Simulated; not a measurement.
# SnCo2Nb, r2SCANh: a self-consistent calculation at fixed positions

Program: an electronic-structure code (development build), plane waves with its own PAW datasets. The cell matches entry 1525519 of the Crystallography Open Database, at 0.993 times its volume per atom.

## Input

Lengths are in Å, energies in eV and positions fractional. Keys for the starting density, mixing and convergence are left out.

```yaml
crystal:
  lattice:
    - [0.0, 3.069484, 3.069484]
    - [3.069484, 0.0, 3.069484]
    - [3.069484, 3.069484, 0.0]
  atoms:
    - { symbol: Sn, position: [0.5, 0.5, 0.5] }
    - { symbol: Co, position: [0.25, 0.25, 0.25] }
    - { symbol: Co, position: [0.75, 0.75, 0.75] }
    - { symbol: Nb, position: [0.0, 0.0, 0.0] }
kpoints:
  mp_grid: { grid: [3, 3, 3], shift: [0, 0, 0] }
magnetization:
  spin_polarized: false
scf:
  occupations: { method: gaussian, width: 0.0389 }
hamiltonian:
  pseudopotentials: { kind: paw }
  xc: r2scanh
basis:
  ecutwfc: 500
```

## Result

The hybrid ran on the mesh above. Its free energy and density were then corrected to a 5×5×5 mesh, by adding the change that an r2SCAN run showed between the two meshes.

- Free energy: -20861.6525 eV per cell, -5215.4131 eV per atom (its zero depends on the PAW datasets)
- Valence electrons: 61
- k-points at the start of the run: 4
- Spin: not polarised

Electrons near each atom are the smooth valence density's integral over a sphere (radii in Å: Sn 1.40, Co 1.39, Nb 1.40). The spheres may overlap, only waves up to 11 Å⁻¹ are summed, and the values aren't ionic charges.

| Atom | Electrons |
|---|---|
| Sn 1 | 12.63 |
| Co 2 | 16.92 |
| Co 3 | 16.92 |
| Nb 4 | 11.40 |

Long-wave Fourier components of the smooth valence density, as its integral over the cell times exp(-iG·r), in electrons:

| h k l | d, Å | Re | Im |
|---|---|---|---|
| 0 1 0 | 3.544 | -1.34 | 0.00 |
| 1 0 0 | 3.544 | -1.34 | 0.00 |
| 0 0 1 | 3.544 | -1.34 | 0.00 |
| 1 1 1 | 3.544 | -1.34 | 0.00 |
| 0 1 1 | 3.070 | -10.5 | 0.00 |
| 1 0 1 | 3.070 | -10.5 | 0.00 |
| 1 1 0 | 3.070 | -10.5 | 0.00 |
| 0 1 -1 | 2.171 | 30.6 | 0.00 |
| 1 0 -1 | 2.171 | 30.6 | 0.00 |
| 1 1 2 | 2.171 | 30.6 | 0.00 |
| 1 2 1 | 2.171 | 30.6 | 0.00 |
| 1 -1 0 | 2.171 | 30.6 | 0.00 |
| 2 1 1 | 2.171 | 30.6 | 0.00 |
| 0 2 1 | 1.851 | -1.58 | 0.00 |

This state isn't known to be the ground state.
